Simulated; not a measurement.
# Br2N2Hf2, PBEsol: a self-consistent calculation at fixed positions

Program: an electronic-structure code (development build), plane waves with its own PAW datasets. The cell matches entry 1532008 of the Crystallography Open Database, at 1.038 times its volume per atom.

## Input

Lengths are in Å, energies in eV and positions fractional. Keys for the starting density, mixing and convergence are left out.

```yaml
crystal:
  lattice:
    - [4.167446, 0.0, 0.0]
    - [0.0, 3.604969, 0.0]
    - [0.0, 0.0, 8.750978]
  atoms:
    - { symbol: Br, position: [0.25, 0.25, 0.3393], spin: 0.1667 }
    - { symbol: Br, position: [0.75, 0.75, 0.6607], spin: 0.1667 }
    - { symbol: "N", position: [0.25, 0.25, 0.959], spin: 0.1667 }
    - { symbol: "N", position: [0.75, 0.75, 0.041], spin: 0.1667 }
    - { symbol: Hf, position: [0.25, 0.75, 0.1], spin: 0.1667 }
    - { symbol: Hf, position: [0.75, 0.25, 0.9], spin: 0.1667 }
kpoints:
  mp_grid: { grid: [4, 5, 2], shift: [0.5, 0.0, 0.5] }
magnetization:
  spin_polarized: true
scf:
  occupations: { method: fermi_dirac, width: 0.0593 }
hamiltonian:
  pseudopotentials: { kind: paw }
  xc: pbesol
basis:
  ecutwfc: 420
total_charge: -1.0
```

## Result

- Free energy: -37425.0828 eV per cell, -6237.5138 eV per atom (its zero depends on the PAW datasets)
- Energy extrapolated to zero smearing: -37425.0579 eV per cell
- Valence electrons: 77
- k-points at the start of the run: 6
- Spin: collinear, with every site's spin moment under 0.01 μB

Electrons near each atom are the smooth valence density's integral over a sphere (radii in Å: Br 1.40, N 1.02, Hf 1.40). The spheres may overlap, only waves up to 11 Å⁻¹ are summed, and the values aren't ionic charges.

| Atom | Electrons |
|---|---|
| Br 1 | 6.18 |
| Br 2 | 6.18 |
| N 3 | 5.02 |
| N 4 | 5.02 |
| Hf 5 | 24.34 |
| Hf 6 | 24.34 |

Long-wave Fourier components of the smooth valence density, as its integral over the cell times exp(-iG·r), in electrons:

| h k l | d, Å | Re | Im |
|---|---|---|---|
| 0 0 1 | 8.751 | 42.3 | 0.00 |
| 0 0 2 | 4.375 | 16.5 | 0.00 |
| 1 0 1 | 3.763 | -27.8 | 0.00 |
| 1 0 -1 | 3.763 | 27.8 | 0.00 |
| 0 1 1 | 3.333 | 17.9 | 0.00 |
| 0 1 -1 | 3.333 | -17.9 | 0.00 |
| 1 0 2 | 3.018 | -24.5 | 0.00 |
| 1 0 -2 | 3.018 | 24.5 | 0.00 |
| 0 0 3 | 2.917 | -0.10 | 0.00 |
| 0 1 2 | 2.782 | 39.1 | 0.00 |
| 0 1 -2 | 2.782 | -39.1 | 0.00 |
| 1 1 0 | 2.726 | 21.4 | 0.00 |
| 1 -1 0 | 2.726 | -21.4 | 0.00 |
| 1 1 1 | 2.603 | 21.7 | 0.00 |

This state isn't known to be the ground state.
